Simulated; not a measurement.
# Sb4Tl2Al2, r2SCAN: a self-consistent calculation at fixed positions

Program: an electronic-structure code (development build), plane waves with its own PAW datasets. The cell is a known structure type with other elements put in, at an estimated volume. It was generated, and needn't be a real material.

## Input

Lengths are in Å, energies in eV and positions fractional. Keys for the starting density, mixing and convergence are left out.

```yaml
crystal:
  lattice:
    - [3.215141, 5.568782, 0.0]
    - [-3.215141, 5.568782, 0.0]
    - [-3.215141, 1.856257, 5.525318]
  atoms:
    - { symbol: Sb, position: [0.5, 0.5, 0.0] }
    - { symbol: Sb, position: [0.0, 0.5, 0.0] }
    - { symbol: Sb, position: [0.5, 0.0, 0.0] }
    - { symbol: Sb, position: [0.5, 0.0, 0.5] }
    - { symbol: Tl, position: [0.123, 0.754, 0.369] }
    - { symbol: Tl, position: [0.877, 0.246, 0.631] }
    - { symbol: Al, position: [0.381, 0.238, 0.143] }
    - { symbol: Al, position: [0.619, 0.762, 0.857] }
kpoints:
  mp_grid: { grid: [4, 4, 3], shift: [0.0, 0.0, 0.0] }
magnetization:
  spin_polarized: false
scf:
  occupations: { method: fermi_dirac }
  lower_state_search: "off"
hamiltonian:
  pseudopotentials: { kind: paw }
  xc: r2scan
basis:
  ecutwfc: 500
```

## Result

- Free energy: -49968.3665 eV per cell, -6246.0458 eV per atom (its zero depends on the PAW datasets)
- Energy extrapolated to zero smearing: -49968.2905 eV per cell
- Valence electrons: 92
- k-points at the start of the run: 17
- Spin: not polarised

Electrons near each atom are the smooth valence density's integral over a sphere (radii in Å: Sb 1.40, Tl 1.40, Al 1.40). The spheres may overlap, only waves up to 11 Å⁻¹ are summed, and the values aren't ionic charges.

| Atom | Electrons |
|---|---|
| Sb 1 | 13.85 |
| Sb 2 | 13.85 |
| Sb 3 | 13.85 |
| Sb 4 | 13.93 |
| Tl 5 | 11.15 |
| Tl 6 | 11.15 |
| Al 7 | 5.14 |
| Al 8 | 5.14 |

Long-wave Fourier components of the smooth valence density, as its integral over the cell times exp(-iG·r), in electrons:

| h k l | d, Å | Re | Im |
|---|---|---|---|
| 0 0 1 | 5.525 | 13.3 | 0.00 |
| 0 1 1 | 5.279 | -12.8 | 0.00 |
| 1 0 0 | 5.279 | -12.8 | 0.00 |
| 1 1 0 | 5.279 | -12.8 | 0.00 |
| 1 0 -1 | 4.622 | 0.74 | 0.00 |
| 0 1 0 | 4.622 | 0.74 | 0.00 |
| 1 1 1 | 4.622 | 0.74 | 0.00 |
| 0 1 2 | 3.325 | -17.0 | 0.00 |
| 1 0 1 | 3.325 | -17.0 | 0.00 |
| 1 1 -1 | 3.325 | -17.0 | 0.00 |
| 1 -1 -1 | 3.215 | 16.4 | 0.00 |
| 2 1 0 | 3.215 | 16.4 | 0.00 |
| 1 2 1 | 3.215 | 16.4 | 0.00 |
| 0 1 -1 | 2.849 | -26.0 | 0.00 |

This state isn't known to be the ground state.
